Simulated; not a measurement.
# Cu2O2, r2SCAN: a self-consistent calculation at fixed positions

Program: an electronic-structure code (development build), plane waves with its own PAW datasets. The cell is a known structure type with other elements put in, at an estimated volume. It was generated, and needn't be a real material.

## Input

Lengths are in Å, energies in eV and positions fractional. Keys for the starting density, mixing and convergence are left out.

```yaml
crystal:
  lattice:
    - [4.28944939, 2.14472469, 2.14472469]
    - [2.14472469, 4.28944939, 2.14472469]
    - [2.14472469, 2.14472469, 4.28944939]
  atoms:
    - { symbol: Cu, position: [0.0, 0.0, 0.0], spin: 1.0 }
    - { symbol: Cu, position: [0.5, 0.5, 0.5], spin: 1.0 }
    - { symbol: O, position: [0.25, 0.25, 0.25] }
    - { symbol: O, position: [0.75, 0.75, 0.75] }
kpoints:
  mp_grid: { grid: [7, 7, 7], shift: [0.0, 0.0, 0.0] }
magnetization:
  spin_polarized: true
scf:
  occupations: { method: fermi_dirac }
hamiltonian:
  pseudopotentials: { kind: paw }
  xc: r2scan
basis:
  ecutwfc: 500
```

## Result

- Free energy: -14396.7349 eV per cell, -3599.1837 eV per atom (its zero depends on the PAW datasets)
- Energy extrapolated to zero smearing: -14396.7042 eV per cell
- Valence electrons: 50
- k-points at the start of the run: 44
- Spin: collinear
- Total spin moment of the cell: about 1.9 μB

Electrons near each atom are the smooth valence density's integral over a sphere (radii in Å: Cu 1.40, O 0.95). The spheres may overlap, only waves up to 11 Å⁻¹ are summed, and the values aren't ionic charges. The spin moments are the program's own, from other spheres that don't overlap.

| Atom | Electrons | Spin moment, μB |
|---|---|---|
| Cu 1 | 18.58 | 0.62 |
| Cu 2 | 18.58 | 0.62 |
| O 3 | 5.70 | 0.36 |
| O 4 | 5.70 | 0.36 |

Long-wave Fourier components of the smooth valence density, as its integral over the cell times exp(-iG·r), in electrons:

| h k l | d, Å | Re | Im |
|---|---|---|---|
| 0 1 1 | 2.477 | 18.6 | 0.00 |
| 1 1 0 | 2.477 | 18.6 | 0.00 |
| 1 0 1 | 2.477 | 18.6 | 0.00 |
| 2 2 2 | 2.477 | 18.6 | 0.00 |
| 1 1 2 | 2.145 | 30.6 | 0.00 |
| 1 2 1 | 2.145 | 30.6 | 0.00 |
| 2 1 1 | 2.145 | 30.6 | 0.00 |
| 0 1 -1 | 1.516 | 21.2 | 0.00 |
| 1 0 -1 | 1.516 | 21.2 | 0.00 |
| 1 -1 0 | 1.516 | 21.2 | 0.00 |
| 2 3 3 | 1.516 | 21.2 | 0.00 |
| 3 2 3 | 1.516 | 21.2 | 0.00 |
| 3 3 2 | 1.516 | 21.2 | 0.00 |
| 0 0 2 | 1.293 | 11.8 | 0.00 |

This state isn't known to be the ground state.
